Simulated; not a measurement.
# FeNiAg2S4, a composed functional: a self-consistent calculation at fixed positions

Program: an electronic-structure code (development build), plane waves with its own PAW datasets. The cell is a known structure type with other elements put in, at an estimated volume. It was generated, and needn't be a real material.

## Input

Lengths are in Å, energies in eV and positions fractional. Keys for the starting density, mixing and convergence are left out.

```yaml
crystal:
  lattice:
    - [0.0, 5.55887122, 0.0]
    - [5.55887122, 0.0, 0.0]
    - [2.77943611, 2.77943611, -5.30707561]
  atoms:
    - { symbol: Fe, position: [0.0, 0.0, 0.0] }
    - { symbol: Ni, position: [0.5, 0.5, 0.0] }
    - { symbol: Ag, position: [0.25, 0.75, 0.5] }
    - { symbol: Ag, position: [0.75, 0.25, 0.5] }
    - { symbol: S, position: [0.377, 0.377, 0.736] }
    - { symbol: S, position: [0.623, 0.113, 0.264] }
    - { symbol: S, position: [0.887, 0.887, 0.736] }
    - { symbol: S, position: [0.113, 0.623, 0.264] }
kpoints:
  mp_grid: { grid: [4, 4, 4], shift: [0.0, 0.0, 0.0] }
magnetization:
  spin_polarized: false
scf:
  occupations: { method: methfessel_paxton, width: 0.0408 }
  lower_state_search: "off"
hamiltonian:
  pseudopotentials: { kind: paw }
  xc: { exchange: { b88: 0.8, pbe: 0.2 }, correlation: lyp }
basis:
  ecutwfc: 420
```

## Result

- Free energy: -29160.4031 eV per cell, -3645.0504 eV per atom (its zero depends on the PAW datasets)
- Energy extrapolated to zero smearing: -29160.4028 eV per cell
- Valence electrons: 96
- k-points at the start of the run: 13
- Spin: not polarised

Electrons near each atom are the smooth valence density's integral over a sphere (radii in Å: Fe 1.40, Ni 1.38, Ag 1.40, S 1.32). The spheres may overlap, only waves up to 11 Å⁻¹ are summed, and the values aren't ionic charges.

| Atom | Electrons |
|---|---|
| Fe 1 | 15.42 |
| Ni 2 | 17.27 |
| Ag 3 | 18.41 |
| Ag 4 | 18.41 |
| S 5 | 5.43 |
| S 6 | 5.43 |
| S 7 | 5.43 |
| S 8 | 5.43 |

Long-wave Fourier components of the smooth valence density, as its integral over the cell times exp(-iG·r), in electrons:

| h k l | d, Å | Re | Im |
|---|---|---|---|
| 0 0 1 | 5.307 | -4.05 | 0.00 |
| 0 1 0 | 4.924 | -1.76 | 0.00 |
| 0 1 1 | 4.924 | -1.76 | 0.00 |
| 1 0 0 | 4.924 | -1.76 | 0.00 |
| 1 0 1 | 4.924 | -1.76 | 0.00 |
| 1 1 1 | 3.931 | -1.51 | 0.00 |
| 1 -1 0 | 3.931 | -1.51 | 0.00 |
| 1 1 0 | 3.159 | 51.6 | 11.3 |
| 1 1 2 | 3.159 | 51.6 | -11.3 |
| 1 -1 1 | 3.159 | 51.6 | 11.3 |
| 1 -1 -1 | 3.159 | 51.6 | -11.3 |
| 0 1 2 | 2.985 | -2.47 | 0.00 |
| 0 1 -1 | 2.985 | -2.47 | 0.00 |
| 1 0 2 | 2.985 | -2.47 | 0.00 |

This state isn't known to be the ground state.
